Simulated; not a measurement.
# NaHIr3B2Lu, PBE: a self-consistent calculation at fixed positions

Program: an electronic-structure code (development build), plane waves with its own PAW datasets. The cell is a stack of two films. It was generated, and needn't be a real material.

## Input

Lengths are in Å, energies in eV and positions fractional. Keys for the starting density, mixing and convergence are left out.

```yaml
crystal:
  lattice:
    - [3.267596, -0.035776, 0.096109]
    - [0.057002, -5.238706, 0.02894]
    - [0.204124, -0.038578, 6.928942]
  atoms:
    - { symbol: Na, position: [0.802229, 0.243255, 0.148585] }
    - { symbol: H, position: [0.856868, 0.684937, 0.11126] }
    - { symbol: Ir, position: [0.785148, 0.972412, 0.472138] }
    - { symbol: Ir, position: [0.833863, 0.438504, 0.506422] }
    - { symbol: Ir, position: [0.693294, 0.210986, 0.833964] }
    - { symbol: B, position: [0.281879, 0.679256, 0.399421] }
    - { symbol: B, position: [0.35164, 0.161576, 0.612877] }
    - { symbol: Lu, position: [0.231472, 0.663583, 0.820738] }
kpoints:
  mp_grid: { grid: [6, 4, 3], shift: [0.5, 0.5, 0.5] }
magnetization:
  spin_polarized: false
scf:
  occupations: { method: cold, width: 0.0123 }
  lower_state_search: "off"
hamiltonian:
  pseudopotentials: { kind: paw }
  xc: pbe
basis:
  ecutwfc: 420
```

## Result

- Free energy: -52349.7352 eV per cell, -6543.7169 eV per atom (its zero depends on the PAW datasets)
- Energy extrapolated to zero smearing: -52349.7351 eV per cell
- Valence electrons: 92
- k-points at the start of the run: 36
- Spin: not polarised

Electrons near each atom are the smooth valence density's integral over a sphere (radii in Å: Na 1.40, H 0.66, Ir 1.40, B 1.15, Lu 1.40). The spheres may overlap, only waves up to 11 Å⁻¹ are summed, and the values aren't ionic charges.

| Atom | Electrons |
|---|---|
| Na 1 | 8.81 |
| H 2 | 0.56 |
| Ir 3 | 16.35 |
| Ir 4 | 16.40 |
| Ir 5 | 16.23 |
| B 6 | 2.76 |
| B 7 | 3.41 |
| Lu 8 | 22.89 |

Long-wave Fourier components of the smooth valence density, as its integral over the cell times exp(-iG·r), in electrons:

| h k l | d, Å | Re | Im |
|---|---|---|---|
| 0 0 1 | 6.920 | -11.1 | 24.7 |
| 0 1 0 | 5.238 | -6.71 | -5.12 |
| 0 1 1 | 4.197 | -11.3 | -8.52 |
| 0 1 -1 | 4.156 | 3.92 | 7.99 |
| 0 0 2 | 3.460 | 3.37 | 19.6 |
| 1 0 0 | 3.263 | 7.49 | 16.5 |
| 1 0 1 | 3.020 | 8.41 | -18.7 |
| 0 1 2 | 2.900 | -7.32 | -6.21 |
| 1 0 -1 | 2.887 | -19.2 | -10.5 |
| 0 1 -2 | 2.873 | 15.6 | -2.24 |
| 1 1 0 | 2.796 | 25.0 | 14.2 |
| 1 -1 0 | 2.743 | -33.6 | 9.73 |
| 1 1 1 | 2.644 | 0.46 | 17.1 |
| 0 2 0 | 2.619 | -8.27 | -11.7 |

This state isn't known to be the ground state.
